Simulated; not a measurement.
# F11NaYb2Cu, r2SCAN: a self-consistent calculation at fixed positions

Program: an electronic-structure code (development build), plane waves with its own PAW datasets. The cell is a known structure type with other elements put in, then strained and with its atoms displaced. It was generated, and needn't be a real material.

## Input

Lengths are in Å, energies in eV and positions fractional. Keys for the starting density, mixing and convergence are left out.

```yaml
crystal:
  lattice:
    - [7.763159, -0.191182, -0.186798]
    - [-0.791881, 5.765585, 0.080085]
    - [-2.207942, -1.802778, 5.041022]
  atoms:
    - { symbol: F, position: [0.347656, 0.74178, 0.603278] }
    - { symbol: F, position: [0.661122, 0.267545, 0.398155] }
    - { symbol: F, position: [0.015776, 0.346353, 0.346522] }
    - { symbol: F, position: [0.98354, 0.661357, 0.64704] }
    - { symbol: Na, position: [0.004506, 0.99282, 0.002086] }
    - { symbol: F, position: [0.49233, 0.502605, 0.994481] }
    - { symbol: F, position: [0.317764, 0.214806, 0.524224] }
    - { symbol: F, position: [0.680682, 0.772657, 0.469642] }
    - { symbol: Yb, position: [0.234205, 0.508715, 0.742013] }
    - { symbol: Yb, position: [0.772895, 0.491715, 0.267492] }
    - { symbol: F, position: [0.11231, 0.245084, 0.82908] }
    - { symbol: F, position: [0.880393, 0.732771, 0.161486] }
    - { symbol: F, position: [0.716233, 0.191486, 0.938934] }
    - { symbol: F, position: [0.275314, 0.787146, 0.04787] }
    - { symbol: Cu, position: [0.504919, 0.016681, 0.509484] }
kpoints:
  mp_grid: { grid: [3, 4, 4], shift: [0.0, 0.0, 0.0] }
magnetization:
  spin_polarized: false
scf:
  occupations: { method: tetrahedron }
  lower_state_search: standard
hamiltonian:
  pseudopotentials: { kind: paw }
  xc: r2scan
basis:
  ecutwfc: 500
```

## Result

- Free energy: -44646.6436 eV per cell, -2976.4429 eV per atom (its zero depends on the PAW datasets)
- Valence electrons: 153
- k-points at the start of the run: 26
- Spin: not polarised

Electrons near each atom are the smooth valence density's integral over a sphere (radii in Å: F 0.96, Na 1.40, Yb 1.40, Cu 1.40). The spheres may overlap, only waves up to 11 Å⁻¹ are summed, and the values aren't ionic charges.

| Atom | Electrons |
|---|---|
| F 1 | 6.71 |
| F 2 | 6.74 |
| F 3 | 6.79 |
| F 4 | 6.80 |
| Na 5 | 8.29 |
| F 6 | 6.80 |
| F 7 | 6.68 |
| F 8 | 6.67 |
| Yb 9 | 22.74 |
| Yb 10 | 22.84 |
| F 11 | 6.74 |
| F 12 | 6.77 |
| F 13 | 6.70 |
| F 14 | 6.73 |
| Cu 15 | 17.94 |

Long-wave Fourier components of the smooth valence density, as its integral over the cell times exp(-iG·r), in electrons:

| h k l | d, Å | Re | Im |
|---|---|---|---|
| 1 0 0 | 6.835 | -2.89 | 0.22 |
| 0 1 0 | 5.404 | -25.4 | -0.72 |
| 1 0 -1 | 5.358 | -27.3 | 0.04 |
| 0 0 1 | 5.006 | -17.6 | 1.59 |
| 1 -1 0 | 4.998 | -19.5 | -1.59 |
| 0 1 -1 | 4.515 | -4.96 | 0.26 |
| 1 1 -1 | 4.096 | 79.6 | -0.46 |
| 1 1 0 | 3.746 | -11.1 | 1.71 |
| 2 0 -1 | 3.712 | -15.2 | -0.68 |
| 1 -1 -1 | 3.568 | 60.2 | 2.69 |
| 1 -1 1 | 3.507 | -15.2 | 2.65 |
| 2 0 0 | 3.417 | -16.1 | 0.44 |
| 1 0 1 | 3.375 | 64.7 | -4.09 |
| 2 -1 0 | 3.359 | 57.9 | -2.52 |

This state isn't known to be the ground state.
